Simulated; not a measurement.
# As4Ir4Ba2Ag2N2Mn6, PBE: a self-consistent calculation at fixed positions

Program: an electronic-structure code (development build), plane waves with its own PAW datasets. The cell is a stack of two films. It was generated, and needn't be a real material.

## Input

Lengths are in Å, energies in eV and positions fractional. Keys for the starting density, mixing and convergence are left out.

```yaml
crystal:
  lattice:
    - [4.129091, 0.042377, -0.036224]
    - [0.042377, 4.134807, -0.019857]
    - [-0.192216, -0.105367, 21.707251]
  atoms:
    - { symbol: As, position: [0.567496, 0.460345, 0.136658] }
    - { symbol: As, position: [0.07498, 0.971314, 0.437927] }
    - { symbol: As, position: [0.09996, 0.963009, 0.259902] }
    - { symbol: As, position: [0.590628, 0.472356, 0.558131] }
    - { symbol: Ir, position: [0.091836, 0.444663, 0.195471] }
    - { symbol: Ir, position: [0.577586, 0.973878, 0.497141] }
    - { symbol: Ir, position: [0.560729, 0.972424, 0.193565] }
    - { symbol: Ir, position: [0.094179, 0.489634, 0.499971] }
    - { symbol: Ba, position: [0.06634, 0.979331, 0.043745] }
    - { symbol: Ba, position: [0.588798, 0.467538, 0.350877] }
    - { symbol: Ag, position: [0.949379, 0.581869, 0.753622] }
    - { symbol: Ag, position: [0.965463, 0.594003, 0.943918] }
    - { symbol: "N", position: [0.484389, 0.06601, 0.663013] }
    - { symbol: "N", position: [0.45063, 0.06561, 0.847824] }
    - { symbol: Mn, position: [0.458653, 0.574022, 0.661121] }
    - { symbol: Mn, position: [0.4871, 0.577183, 0.849004] }
    - { symbol: Mn, position: [0.475271, 0.06461, 0.756474] }
    - { symbol: Mn, position: [0.480612, 0.074676, 0.939467] }
    - { symbol: Mn, position: [0.971716, 0.078768, 0.664019] }
    - { symbol: Mn, position: [0.958879, 0.102802, 0.8446] }
kpoints:
  mp_grid: { grid: [4, 4, 1], shift: [0.5, 0.5, 0.5] }
magnetization:
  spin_polarized: false
scf:
  occupations: { method: fermi_dirac }
  lower_state_search: "off"
hamiltonian:
  pseudopotentials: { kind: paw }
  xc: pbe
basis:
  ecutwfc: 420
```

## Result

- Free energy: -118404.4198 eV per cell, -5920.2210 eV per atom (its zero depends on the PAW datasets)
- Energy extrapolated to zero smearing: -118403.9144 eV per cell
- Valence electrons: 286
- k-points at the start of the run: 8
- Spin: not polarised

Electrons near each atom are the smooth valence density's integral over a sphere (radii in Å: As 1.40, Ir 1.40, Ba 1.40, Ag 1.40, N 1.02, Mn 1.40). The spheres may overlap, only waves up to 11 Å⁻¹ are summed, and the values aren't ionic charges.

| Atom | Electrons |
|---|---|
| As 1 | 14.58 |
| As 2 | 14.52 |
| As 3 | 14.37 |
| As 4 | 14.57 |
| Ir 5 | 16.13 |
| Ir 6 | 16.14 |
| Ir 7 | 16.14 |
| Ir 8 | 16.13 |
| Ba 9 | 7.47 |
| Ba 10 | 7.36 |
| Ag 11 | 18.11 |
| Ag 12 | 18.13 |
| N 13 | 4.82 |
| N 14 | 4.93 |
| Mn 15 | 14.57 |
| Mn 16 | 14.46 |
| Mn 17 | 14.59 |
| Mn 18 | 14.38 |
| Mn 19 | 14.35 |
| Mn 20 | 14.46 |

Long-wave Fourier components of the smooth valence density, as its integral over the cell times exp(-iG·r), in electrons:

| h k l | d, Å | Re | Im |
|---|---|---|---|
| 0 0 1 | 21.704 | -3.08 | 35.0 |
| 0 0 2 | 10.852 | -18.2 | -2.85 |
| 0 0 3 | 7.235 | -52.6 | 19.2 |
| 0 0 4 | 5.426 | 24.2 | 50.9 |
| 0 0 5 | 4.341 | -11.2 | 2.46 |
| 0 1 0 | 4.134 | 2.98 | -0.95 |
| 1 0 0 | 4.128 | -4.96 | 0.40 |
| 1 0 -1 | 4.068 | 12.3 | 11.1 |
| 0 1 -1 | 4.068 | -1.77 | 5.54 |
| 0 1 1 | 4.054 | -1.14 | -7.21 |
| 1 0 1 | 4.042 | -9.65 | -6.43 |
| 1 0 -2 | 3.881 | -5.56 | -16.0 |
| 0 1 -2 | 3.875 | -1.34 | -16.1 |
| 0 1 2 | 3.851 | -13.8 | 23.4 |

This state isn't known to be the ground state.
